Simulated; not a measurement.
# Er4Cd8, r2SCAN: a self-consistent calculation at fixed positions

Program: an electronic-structure code (development build), plane waves with its own PAW datasets. The cell is disordered. It was generated, and needn't be a real material.

## Input

Lengths are in Å, energies in eV and positions fractional. Keys for the starting density, mixing and convergence are left out.

```yaml
crystal:
  lattice:
    - [6.695128, 1.397568, -0.328816]
    - [0.322374, 6.780032, -0.017657]
    - [-0.84701, -0.460368, 6.460974]
  atoms:
    - { symbol: Er, position: [0.465231, 0.127093, 0.693052] }
    - { symbol: Er, position: [0.056335, 0.234331, 0.337824] }
    - { symbol: Er, position: [0.689748, 0.715381, 0.945656] }
    - { symbol: Er, position: [0.075578, 0.905002, 0.928746] }
    - { symbol: Cd, position: [0.423861, 0.076987, 0.132423] }
    - { symbol: Cd, position: [0.833887, 0.301049, 0.757702] }
    - { symbol: Cd, position: [0.331359, 0.579437, 0.692282] }
    - { symbol: Cd, position: [0.754985, 0.610973, 0.495918] }
    - { symbol: Cd, position: [0.777186, 0.987966, 0.415262] }
    - { symbol: Cd, position: [0.347788, 0.81135, 0.37889] }
    - { symbol: Cd, position: [0.137982, 0.465334, 0.007309] }
    - { symbol: Cd, position: [0.609767, 0.386282, 0.16715] }
kpoints:
  mp_grid: { grid: [3, 3, 3], shift: [0.0, 0.0, 0.0] }
magnetization:
  spin_polarized: false
scf:
  occupations: { method: fermi_dirac }
  lower_state_search: standard
hamiltonian:
  pseudopotentials: { kind: paw }
  xc: r2scan
basis:
  ecutwfc: 500
```

## Result

- Free energy: -114531.6963 eV per cell, -9544.3080 eV per atom (its zero depends on the PAW datasets)
- Energy extrapolated to zero smearing: -114530.9128 eV per cell
- Valence electrons: 248
- k-points at the start of the run: 14
- Spin: not polarised

Electrons near each atom are the smooth valence density's integral over a sphere (radii in Å: Er 1.40, Cd 1.40). The spheres may overlap, only waves up to 11 Å⁻¹ are summed, and the values aren't ionic charges.

| Atom | Electrons |
|---|---|
| Er 1 | 20.05 |
| Er 2 | 20.05 |
| Er 3 | 20.06 |
| Er 4 | 20.02 |
| Cd 5 | 19.08 |
| Cd 6 | 18.93 |
| Cd 7 | 18.86 |
| Cd 8 | 18.93 |
| Cd 9 | 18.87 |
| Cd 10 | 18.89 |
| Cd 11 | 18.88 |
| Cd 12 | 18.87 |

Long-wave Fourier components of the smooth valence density, as the integral over the cell of the density times exp(-iG·r), in electrons:

| h k l | d, Å | Re | Im |
|---|---|---|---|
| 0 1 0 | 6.568 | 1.67 | -6.34 |
| 1 0 0 | 6.527 | -15.5 | 8.64 |
| 0 0 1 | 6.412 | 6.01 | -0.32 |
| 1 1 0 | 5.312 | -5.51 | -19.2 |
| 1 0 -1 | 5.035 | 9.61 | -16.6 |
| 0 1 -1 | 4.667 | -0.47 | 13.9 |
| 0 1 1 | 4.513 | -18.1 | -16.5 |
| 1 1 -1 | 4.481 | 10.0 | 4.40 |
| 1 0 1 | 4.220 | 4.73 | -13.0 |
| 1 -1 0 | 4.157 | -7.76 | -0.53 |
| 1 1 1 | 3.787 | -23.9 | 19.8 |
| 1 -1 -1 | 3.641 | 5.68 | -16.7 |
| 1 -1 1 | 3.353 | 7.94 | -30.0 |
| 0 2 0 | 3.284 | 2.14 | -7.58 |

This state isn't known to be the ground state. Spin polarisation was switched off, and a magnetic state may lie much lower.
